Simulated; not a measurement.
# B2PdMg2H4, a composed functional: a self-consistent calculation at fixed positions

Program: an electronic-structure code (development build), plane waves with its own PAW datasets. The cell is a stack of two films. It was generated, and needn't be a real material.

## Input

Lengths are in Å, energies in eV and positions fractional. Keys for the starting density, mixing and convergence are left out.

```yaml
crystal:
  lattice:
    - [2.940624, -0.024393, 0.010162]
    - [1.437743, 3.870918, -0.000688]
    - [0.025478, -0.010833, 7.460069]
  atoms:
    - { symbol: B, position: [0.75602, 0.171976, 0.21193] }
    - { symbol: B, position: [0.387443, 0.036541, 0.094517] }
    - { symbol: Pd, position: [0.053448, 0.618593, 0.133078] }
    - { symbol: Mg, position: [0.887785, 0.094709, 0.467302] }
    - { symbol: Mg, position: [0.722225, 0.419156, 0.810251] }
    - { symbol: H, position: [0.169983, 0.543197, 0.600227] }
    - { symbol: H, position: [0.98592, 0.874823, 0.90703] }
    - { symbol: H, position: [0.610896, 0.660856, 0.370869] }
    - { symbol: H, position: [0.448802, 0.988518, 0.700385] }
kpoints:
  mp_grid: { grid: [6, 5, 3], shift: [0.5, 0.0, 0.0] }
magnetization:
  spin_polarized: false
scf:
  occupations: { method: fermi_dirac }
hamiltonian:
  pseudopotentials: { kind: paw }
  xc:
    exchange: { pbe: { weight: 1.0, kappa: 1.102, mu: 0.1395 } }
    correlation: pbe
basis:
  ecutwfc: 420
```

## Result

- Free energy: -11103.0511 eV per cell, -1233.6723 eV per atom (its zero depends on the PAW datasets)
- Energy extrapolated to zero smearing: -11103.0131 eV per cell
- Valence electrons: 48
- k-points at the start of the run: 45
- Spin: not polarised

Electrons near each atom are the smooth valence density's integral over a sphere (radii in Å: B 1.15, Pd 1.40, Mg 1.40, H 0.66). The spheres may overlap, only waves up to 11 Å⁻¹ are summed, and the values aren't ionic charges.

| Atom | Electrons |
|---|---|
| B 1 | 3.12 |
| B 2 | 2.99 |
| Pd 3 | 17.64 |
| Mg 4 | 9.17 |
| Mg 5 | 8.87 |
| H 6 | 0.59 |
| H 7 | 0.55 |
| H 8 | 0.53 |
| H 9 | 0.57 |

Long-wave Fourier components of the smooth valence density, as its integral over the cell times exp(-iG·r), in electrons:

| h k l | d, Å | Re | Im |
|---|---|---|---|
| 0 0 1 | 7.460 | 7.39 | -8.44 |
| 0 1 0 | 3.883 | -7.53 | 0.47 |
| 0 0 2 | 3.730 | -1.00 | -7.15 |
| 0 1 -1 | 3.448 | -19.5 | 8.94 |
| 0 1 1 | 3.440 | -5.02 | 6.48 |
| 1 0 0 | 2.765 | 13.2 | 7.69 |
| 1 1 0 | 2.735 | 5.52 | 5.28 |
| 0 1 -2 | 2.694 | -0.18 | -5.79 |
| 0 1 2 | 2.686 | 18.9 | 4.18 |
| 1 0 1 | 2.599 | -4.97 | -12.6 |
| 1 0 -1 | 2.586 | 7.35 | 4.50 |
| 1 1 1 | 2.572 | 3.00 | 8.68 |
| 1 1 -1 | 2.563 | -18.8 | -1.78 |
| 0 0 3 | 2.487 | -18.7 | -12.1 |

This state isn't known to be the ground state.
